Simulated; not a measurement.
# O8Lu2V2, a composed functional: a self-consistent calculation at fixed positions

Program: an electronic-structure code (development build), plane waves with its own PAW datasets. The cell is strained, with displaced atoms. It was generated, and needn't be a real material.

## Input

Lengths are in Å, energies in eV and positions fractional. Keys for the starting density, mixing and convergence are left out.

```yaml
crystal:
  lattice:
    - [-3.33285871, 3.47809939, 3.01541261]
    - [3.39425123, -3.48914371, 3.09744528]
    - [3.37113271, 3.52741771, -3.02791999]
  atoms:
    - { symbol: O, position: [0.54126324, 0.38162237, 0.19525278] }
    - { symbol: O, position: [0.08491362, 0.38668606, 0.32093403] }
    - { symbol: O, position: [0.19581988, 0.3543983, 0.80440925] }
    - { symbol: O, position: [0.09958407, 0.78906253, 0.69446953] }
    - { symbol: O, position: [0.19312512, 0.86885401, 0.31484875] }
    - { symbol: O, position: [0.632601, 0.47491856, 0.82338031] }
    - { symbol: O, position: [0.60688213, 0.9161013, 0.69360166] }
    - { symbol: O, position: [0.66522078, 0.83858, 0.1794819] }
    - { symbol: Lu, position: [0.01043585, 0.99398766, 0.99922493] }
    - { symbol: Lu, position: [0.74131338, 0.23992418, 0.52121663] }
    - { symbol: V, position: [0.48857998, 0.47515602, 0.98095282] }
    - { symbol: V, position: [0.24603525, 0.73973816, 0.50204073] }
kpoints:
  mp_grid: { grid: [4, 4, 4], shift: [0.0, 0.5, 0.0] }
magnetization:
  spin_polarized: false
scf:
  occupations: { method: methfessel_paxton, width: 0.0523 }
  lower_state_search: "off"
hamiltonian:
  pseudopotentials: { kind: paw }
  xc:
    exchange: { pbe: { weight: 1.0, kappa: 1.161, mu: 0.2259 } }
    correlation: lda
basis:
  ecutwfc: 420
```

## Result

- Free energy: -40167.7552 eV per cell, -3347.3129 eV per atom (its zero depends on the PAW datasets)
- Energy extrapolated to zero smearing: -40167.7552 eV per cell
- Valence electrons: 124
- k-points at the start of the run: 32
- Spin: not polarised

Electrons near each atom are the smooth valence density's integral over a sphere (radii in Å: O 0.95, Lu 1.40, V 1.40). The spheres may overlap, only waves up to 11 Å⁻¹ are summed, and the values aren't ionic charges.

| Atom | Electrons |
|---|---|
| O 1 | 6.05 |
| O 2 | 5.88 |
| O 3 | 6.27 |
| O 4 | 6.00 |
| O 5 | 6.00 |
| O 6 | 6.49 |
| O 7 | 5.85 |
| O 8 | 5.85 |
| Lu 9 | 22.96 |
| Lu 10 | 22.81 |
| V 11 | 19.29 |
| V 12 | 16.71 |

Long-wave Fourier components of the smooth valence density, as its integral over the cell times exp(-iG·r), in electrons:

| h k l | d, Å | Re | Im |
|---|---|---|---|
| 0 0 1 | 4.893 | 0.35 | 4.41 |
| 1 -1 0 | 4.839 | 3.20 | -1.70 |
| 0 1 -1 | 4.614 | 3.27 | 7.14 |
| 1 0 0 | 4.597 | 6.22 | 5.67 |
| 0 1 0 | 4.581 | 6.91 | -6.88 |
| 1 0 -1 | 4.490 | 7.36 | -5.34 |
| 1 -1 1 | 3.503 | 61.8 | -4.50 |
| 1 -1 -1 | 3.382 | 60.5 | -2.38 |
| 1 1 -1 | 3.056 | 3.17 | -3.74 |
| 1 0 1 | 2.789 | 1.47 | -6.52 |
| 1 -2 1 | 2.776 | 6.27 | 2.36 |
| 0 1 -2 | 2.775 | 7.66 | -0.59 |
| 0 1 1 | 2.754 | 4.91 | 3.43 |
| 2 -1 0 | 2.748 | 0.60 | -5.97 |

This state isn't known to be the ground state.
